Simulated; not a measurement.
# MoP, a composed functional: a self-consistent calculation at fixed positions

Program: an electronic-structure code (development build), plane waves with its own PAW datasets. The cell matches entry 1539074 of the Crystallography Open Database, at 1.023 times its volume per atom.

## Input

Lengths are in Å, energies in eV and positions fractional. Keys for the starting density, mixing and convergence are left out.

```yaml
crystal:
  lattice:
    - [3.247405, 0.0, 0.0]
    - [-1.623703, 2.812335, 0.0]
    - [0.0, 0.0, 3.215163]
  atoms:
    - { symbol: Mo, position: [0.0, 0.0, 0.0] }
    - { symbol: P, position: [0.3333, 0.6667, 0.5] }
kpoints:
  mp_grid: { grid: [6, 6, 6], shift: [0.0, 0.0, 0.5] }
magnetization:
  spin_polarized: false
scf:
  occupations: { method: gaussian, width: 0.013 }
  lower_state_search: "off"
hamiltonian:
  pseudopotentials: { kind: paw }
  xc: { exchange: { slater: 0.48, pbe: 0.52 }, correlation: lda }
basis:
  ecutwfc: 420
```

## Result

- Free energy: -5676.4567 eV per cell, -2838.2283 eV per atom (its zero depends on the PAW datasets)
- Energy extrapolated to zero smearing: -5676.4564 eV per cell
- Valence electrons: 19
- k-points at the start of the run: 39
- Spin: not polarised

Electrons near each atom are the smooth valence density's integral over a sphere (radii in Å: Mo 1.40, P 1.39). The spheres may overlap, only waves up to 11 Å⁻¹ are summed, and the values aren't ionic charges.

| Atom | Electrons |
|---|---|
| Mo 1 | 12.93 |
| P 2 | 5.15 |

Long-wave Fourier components of the smooth valence density, as its integral over the cell times exp(-iG·r), in electrons:

| h k l | d, Å | Re | Im |
|---|---|---|---|
| 0 0 1 | 3.215 | 6.24 | 0.00 |
| 1 -1 0 | 2.812 | 6.42 | 1.32 |
| 0 1 0 | 2.812 | 6.42 | 1.33 |
| 1 0 0 | 2.812 | 6.42 | -1.33 |
| 1 -1 1 | 2.117 | 5.06 | -0.45 |
| 1 -1 -1 | 2.117 | 5.06 | -0.45 |
| 0 1 1 | 2.117 | 5.06 | -0.45 |
| 0 1 -1 | 2.117 | 5.06 | -0.45 |
| 1 0 1 | 2.117 | 5.06 | 0.45 |
| 1 0 -1 | 2.117 | 5.06 | 0.45 |
| 2 -1 0 | 1.624 | 2.65 | 0.00 |
| 1 -2 0 | 1.624 | 2.65 | 0.00 |
| 1 1 0 | 1.624 | 2.65 | 0.00 |
| 0 0 2 | 1.608 | 2.45 | 0.00 |

This state isn't known to be the ground state.
